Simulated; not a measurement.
# GaYbRh3, PBE: a self-consistent calculation at fixed positions

Program: an electronic-structure code (development build), plane waves with its own PAW datasets. The cell is a known structure type with other elements put in, at an estimated volume. It was generated, and needn't be a real material.

## Input

Lengths are in Å, energies in eV and positions fractional. Keys for the starting density, mixing and convergence are left out.

```yaml
crystal:
  lattice:
    - [4.3127182, 0.0, 0.0]
    - [0.0, 4.3127182, 0.0]
    - [0.0, 0.0, 4.3127182]
  atoms:
    - { symbol: Ga, position: [0.5, 0.5, 0.5] }
    - { symbol: Yb, position: [0.0, 0.0, 0.0], spin: -5.1 }
    - { symbol: Rh, position: [0.0, 0.5, 0.5], spin: -0.05 }
    - { symbol: Rh, position: [0.5, 0.0, 0.5], spin: -0.05 }
    - { symbol: Rh, position: [0.5, 0.5, 0.0], spin: -0.05 }
kpoints:
  mp_grid: { grid: [4, 4, 4], shift: [0.5, 0.5, 0.5] }
magnetization:
  spin_polarized: true
scf:
  occupations: { method: fermi_dirac }
hamiltonian:
  pseudopotentials: { kind: paw }
  xc: pbe
basis:
  ecutwfc: 420
```

## Result

- Free energy: -36785.4578 eV per cell, -7357.0916 eV per atom (its zero depends on the PAW datasets)
- Valence electrons: 88
- Spin: collinear
- Total spin moment of the cell: about -0.6 μB

Electrons near each atom are the smooth valence density's integral over a sphere (radii in Å: Ga 1.40, Yb 1.40, Rh 1.40). The spheres may overlap, only waves up to 11 Å⁻¹ are summed, and the values aren't ionic charges. The spin moments are the program's own, from other spheres that don't overlap.

| Atom | Electrons | Spin moment, μB |
|---|---|---|
| Ga 1 | 14.49 | 0.00 |
| Yb 2 | 22.07 | -0.47 |
| Rh 3 | 16.64 | -0.03 |
| Rh 4 | 16.64 | -0.03 |
| Rh 5 | 16.64 | -0.03 |

Long-wave Fourier components of the smooth valence density, as its integral over the cell times exp(-iG·r), in electrons:

| h k l | d, Å | Re | Im |
|---|---|---|---|
| 0 0 1 | 4.313 | -4.68 | 0.00 |
| 0 1 0 | 4.313 | -4.68 | 0.00 |
| 1 0 0 | 4.313 | -4.68 | 0.00 |
| 0 1 1 | 3.050 | 14.8 | 0.00 |
| 0 1 -1 | 3.050 | 14.8 | 0.00 |
| 1 0 1 | 3.050 | 14.8 | 0.00 |
| 1 0 -1 | 3.050 | 14.8 | 0.00 |
| 1 1 0 | 3.050 | 14.8 | 0.00 |
| 1 -1 0 | 3.050 | 14.8 | 0.00 |
| 1 1 1 | 2.490 | 33.1 | 0.00 |
| 1 1 -1 | 2.490 | 33.1 | 0.00 |
| 1 -1 1 | 2.490 | 33.1 | 0.00 |
| 1 -1 -1 | 2.490 | 33.1 | 0.00 |
| 0 0 2 | 2.156 | 42.5 | 0.00 |

This state isn't known to be the ground state.
